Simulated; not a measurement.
# LuO6IrBa2, r2SCAN: a self-consistent calculation at fixed positions

Program: an electronic-structure code (development build), plane waves with its own PAW datasets. The cell is a known structure type with other elements put in, at an estimated volume. It was generated, and needn't be a real material.

## Input

Lengths are in Å, energies in eV and positions fractional. Keys for the starting density, mixing and convergence are left out.

```yaml
crystal:
  lattice:
    - [0.0, 4.147938, 4.147938]
    - [4.147938, 0.0, 4.147938]
    - [4.147938, 4.147938, 0.0]
  atoms:
    - { symbol: Lu, position: [0.0, 0.0, 0.0] }
    - { symbol: O, position: [0.7369, 0.2631, 0.2631] }
    - { symbol: O, position: [0.2631, 0.7369, 0.2631] }
    - { symbol: O, position: [0.2631, 0.7369, 0.7369] }
    - { symbol: O, position: [0.7369, 0.2631, 0.7369] }
    - { symbol: O, position: [0.2631, 0.2631, 0.7369] }
    - { symbol: O, position: [0.7369, 0.7369, 0.2631] }
    - { symbol: Ir, position: [0.5, 0.5, 0.5] }
    - { symbol: Ba, position: [0.25, 0.25, 0.25] }
    - { symbol: Ba, position: [0.75, 0.75, 0.75] }
kpoints:
  mp_grid: { grid: [4, 4, 4], shift: [0.0, 0.0, 0.0] }
magnetization:
  spin_polarized: false
scf:
  occupations: { method: fermi_dirac }
  lower_state_search: "off"
hamiltonian:
  pseudopotentials: { kind: paw }
  xc: r2scan
basis:
  ecutwfc: 500
```

## Result

- Free energy: -42043.4676 eV per cell, -4204.3468 eV per atom (its zero depends on the PAW datasets)
- Energy extrapolated to zero smearing: -42043.3502 eV per cell
- Valence electrons: 98
- k-points at the start of the run: 8
- Spin: not polarised

Electrons near each atom are the smooth valence density's integral over a sphere (radii in Å: Lu 1.40, O 0.95, Ir 1.40, Ba 1.40). The spheres may overlap, only waves up to 11 Å⁻¹ are summed, and the values aren't ionic charges.

| Atom | Electrons |
|---|---|
| Lu 1 | 23.24 |
| O 2 | 5.74 |
| O 3 | 5.74 |
| O 4 | 5.74 |
| O 5 | 5.74 |
| O 6 | 5.74 |
| O 7 | 5.74 |
| Ir 8 | 16.66 |
| Ba 9 | 7.37 |
| Ba 10 | 7.37 |

Long-wave Fourier components of the smooth valence density, as its integral over the cell times exp(-iG·r), in electrons:

| h k l | d, Å | Re | Im |
|---|---|---|---|
| 0 0 1 | 4.790 | 5.03 | 0.00 |
| 0 1 0 | 4.790 | 5.03 | 0.00 |
| 1 0 0 | 4.790 | 5.03 | 0.00 |
| 1 1 1 | 4.790 | 5.03 | 0.00 |
| 0 1 1 | 4.148 | 32.1 | 0.00 |
| 1 0 1 | 4.148 | 32.1 | 0.00 |
| 1 1 0 | 4.148 | 32.1 | 0.00 |
| 0 1 -1 | 2.933 | 24.3 | 0.00 |
| 1 0 -1 | 2.933 | 24.3 | 0.00 |
| 1 1 2 | 2.933 | 24.3 | 0.00 |
| 1 2 1 | 2.933 | 24.3 | 0.00 |
| 1 -1 0 | 2.933 | 24.3 | 0.00 |
| 2 1 1 | 2.933 | 24.3 | 0.00 |
| 0 1 2 | 2.501 | 7.96 | 0.00 |

This state isn't known to be the ground state.
